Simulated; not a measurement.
# Mo4P4, r2SCAN: a self-consistent calculation at fixed positions

Program: an electronic-structure code (development build), plane waves with its own PAW datasets. The cell is strained, with displaced atoms. It was generated, and needn't be a real material.

## Input

Lengths are in Å, energies in eV and positions fractional. Keys for the starting density, mixing and convergence are left out.

```yaml
crystal:
  lattice:
    - [5.014589, 2.92335, 0.016731]
    - [-1.559586, 2.729459, 0.009418]
    - [0.00724, 0.025715, 6.266028]
  atoms:
    - { symbol: Mo, position: [0.988363, 0.892047, 0.011428] }
    - { symbol: Mo, position: [0.01243, 0.030163, 0.506854] }
    - { symbol: Mo, position: [0.444211, 0.531165, 0.990885] }
    - { symbol: Mo, position: [0.5349, 0.538558, 0.495705] }
    - { symbol: P, position: [0.182368, 0.469164, 0.250691] }
    - { symbol: P, position: [0.142941, 0.545576, 0.777005] }
    - { symbol: P, position: [0.633332, 0.985074, 0.258611] }
    - { symbol: P, position: [0.663152, 0.015323, 0.746973] }
kpoints:
  mp_grid: { grid: [3, 6, 3], shift: [0.5, 0.0, 0.5] }
magnetization:
  spin_polarized: false
scf:
  occupations: { method: gaussian, width: 0.1616 }
  lower_state_search: "off"
hamiltonian:
  pseudopotentials: { kind: paw }
  xc: r2scan
basis:
  ecutwfc: 500
```

## Result

- Free energy: -22908.2900 eV per cell, -2863.5362 eV per atom (its zero depends on the PAW datasets)
- Energy extrapolated to zero smearing: -22908.2684 eV per cell
- Valence electrons: 76
- k-points at the start of the run: 28
- Spin: not polarised

Electrons near each atom are the smooth valence density's integral over a sphere (radii in Å: Mo 1.40, P 1.39). The spheres may overlap, only waves up to 11 Å⁻¹ are summed, and the values aren't ionic charges.

| Atom | Electrons |
|---|---|
| Mo 1 | 13.28 |
| Mo 2 | 12.92 |
| Mo 3 | 13.20 |
| Mo 4 | 13.28 |
| P 5 | 5.45 |
| P 6 | 5.83 |
| P 7 | 5.40 |
| P 8 | 5.20 |

Long-wave Fourier components of the smooth valence density, as the integral over the cell of the density times exp(-iG·r), in electrons:

| h k l | d, Å | Re | Im |
|---|---|---|---|
| 0 0 1 | 6.266 | 0.33 | -0.03 |
| 1 0 0 | 5.804 | 0.38 | -1.91 |
| 1 0 1 | 4.271 | 0.48 | -4.34 |
| 1 0 -1 | 4.246 | 1.25 | -5.32 |
| 0 1 0 | 3.143 | -1.54 | 7.37 |
| 0 0 2 | 3.133 | 24.5 | 0.38 |
| 2 0 0 | 2.902 | 24.8 | -4.43 |
| 0 1 1 | 2.816 | -2.01 | 5.44 |
| 0 1 -1 | 2.803 | -1.81 | 5.88 |
| 1 1 0 | 2.774 | 22.2 | 5.77 |
| 1 0 2 | 2.764 | 1.30 | -3.37 |
| 1 -1 0 | 2.754 | 22.4 | 5.07 |
| 1 0 -2 | 2.750 | 0.21 | 1.64 |
| 2 0 1 | 2.639 | -1.07 | 9.16 |

This state isn't known to be the ground state.
